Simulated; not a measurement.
# CuZn, HSE06: a self-consistent calculation at fixed positions

Program: an electronic-structure code (development build), plane waves with its own PAW datasets. The cell matches entry 9008814 of the Crystallography Open Database, at 1.002 times its volume per atom.

## Input

Lengths are in Å, energies in eV and positions fractional. Keys for the starting density, mixing and convergence are left out.

```yaml
crystal:
  lattice:
    - [2.946471, 0.0, 0.0]
    - [0.0, 2.946471, 0.0]
    - [0.0, 0.0, 2.946471]
  atoms:
    - { symbol: Cu, position: [0.0, 0.0, 0.0], spin: 1.0 }
    - { symbol: Zn, position: [0.5, 0.5, 0.5] }
kpoints:
  mp_grid: { grid: [4, 4, 4], shift: [0, 0, 0] }
magnetization:
  spin_polarized: true
scf:
  occupations: { method: fermi_dirac }
hamiltonian:
  pseudopotentials: { kind: paw }
  xc: hse06
basis:
  ecutwfc: 420
```

## Result

The hybrid ran on the mesh above. Its free energy and density were then corrected to a 6×6×6 mesh, by adding the change that a PBE run showed between the two meshes.

- Free energy: -9943.3417 eV per cell, -4971.6708 eV per atom (its zero depends on the PAW datasets)
- Valence electrons: 31
- k-points at the start of the run: 10
- Spin: collinear, with every site's spin moment under 0.01 μB

Electrons near each atom are the smooth valence density's integral over a sphere (radii in Å: Cu 1.40, Zn 1.40). The spheres may overlap, only waves up to 11 Å⁻¹ are summed, and the values aren't ionic charges.

| Atom | Electrons |
|---|---|
| Cu 1 | 18.89 |
| Zn 2 | 11.68 |

Long-wave Fourier components of the smooth valence density, as its integral over the cell times exp(-iG·r), in electrons:

| h k l | d, Å | Re | Im |
|---|---|---|---|
| 0 0 1 | 2.946 | 6.13 | 0.00 |
| 0 1 0 | 2.946 | 6.13 | 0.00 |
| 1 0 0 | 2.946 | 6.13 | 0.00 |
| 0 1 1 | 2.083 | 18.4 | 0.00 |
| 0 1 -1 | 2.083 | 18.4 | 0.00 |
| 1 0 1 | 2.083 | 18.4 | 0.00 |
| 1 0 -1 | 2.083 | 18.4 | 0.00 |
| 1 1 0 | 2.083 | 18.4 | 0.00 |
| 1 -1 0 | 2.083 | 18.4 | 0.00 |
| 1 1 1 | 1.701 | 4.35 | 0.00 |
| 1 1 -1 | 1.701 | 4.35 | 0.00 |
| 1 -1 1 | 1.701 | 4.35 | 0.00 |
| 1 -1 -1 | 1.701 | 4.35 | 0.00 |
| 0 0 2 | 1.473 | 13.3 | 0.00 |

This state isn't known to be the ground state.
